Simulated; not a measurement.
# Be2Yb2Ge2, r2SCAN: a self-consistent calculation at fixed positions

Program: an electronic-structure code (development build), plane waves with its own PAW datasets. The cell is a known structure type with other elements put in, at an estimated volume. It was generated, and needn't be a real material.

## Input

Lengths are in Å, energies in eV and positions fractional. Keys for the starting density, mixing and convergence are left out.

```yaml
crystal:
  lattice:
    - [2.065364, 3.577311, 0.0]
    - [-2.065364, 3.577311, 0.0]
    - [0.0, 0.0, 6.900559]
  atoms:
    - { symbol: Be, position: [0.3333, 0.3334, 0.7119] }
    - { symbol: Be, position: [0.6666, 0.6667, 0.2119] }
    - { symbol: Yb, position: [0.0, 0.0, 0.0] }
    - { symbol: Yb, position: [0.0, 0.0, 0.5] }
    - { symbol: Ge, position: [0.3333, 0.3334, 0.2752] }
    - { symbol: Ge, position: [0.6666, 0.6667, 0.7752] }
kpoints:
  mp_grid: { grid: [5, 5, 3], shift: [0.0, 0.0, 0.5] }
magnetization:
  spin_polarized: false
scf:
  occupations: { method: gaussian, width: 0.1117 }
  lower_state_search: standard
hamiltonian:
  pseudopotentials: { kind: paw }
  xc: r2scan
basis:
  ecutwfc: 500
```

## Result

- Free energy: -36407.2293 eV per cell, -6067.8715 eV per atom (its zero depends on the PAW datasets)
- Energy extrapolated to zero smearing: -36407.2138 eV per cell
- Valence electrons: 80
- k-points at the start of the run: 24
- Spin: not polarised

Electrons near each atom are the smooth valence density's integral over a sphere (radii in Å: Be 1.31, Yb 1.40, Ge 1.40). The spheres may overlap, only waves up to 11 Å⁻¹ are summed, and the values aren't ionic charges.

| Atom | Electrons |
|---|---|
| Be 1 | 1.85 |
| Be 2 | 1.85 |
| Yb 3 | 22.20 |
| Yb 4 | 22.20 |
| Ge 5 | 13.21 |
| Ge 6 | 13.21 |

Long-wave Fourier components of the smooth valence density, as its integral over the cell times exp(-iG·r), in electrons:

| h k l | d, Å | Re | Im |
|---|---|---|---|
| 0 1 0 | 3.577 | 24.6 | 0.00 |
| 1 0 0 | 3.577 | 24.6 | 0.00 |
| 1 1 0 | 3.577 | 24.6 | 0.00 |
| 0 0 2 | 3.450 | 14.2 | 5.79 |
| 0 1 1 | 3.176 | -16.1 | 3.08 |
| 0 1 -1 | 3.176 | 16.1 | 3.07 |
| 1 0 1 | 3.176 | -16.1 | 3.07 |
| 1 0 -1 | 3.176 | 16.1 | 3.08 |
| 1 1 1 | 3.176 | 16.1 | -3.07 |
| 1 1 -1 | 3.176 | -16.1 | -3.07 |
| 0 1 2 | 2.483 | 37.3 | -2.56 |
| 0 1 -2 | 2.483 | 37.3 | 2.55 |
| 1 0 2 | 2.483 | 37.3 | -2.55 |
| 1 0 -2 | 2.483 | 37.3 | 2.56 |

This state isn't known to be the ground state.
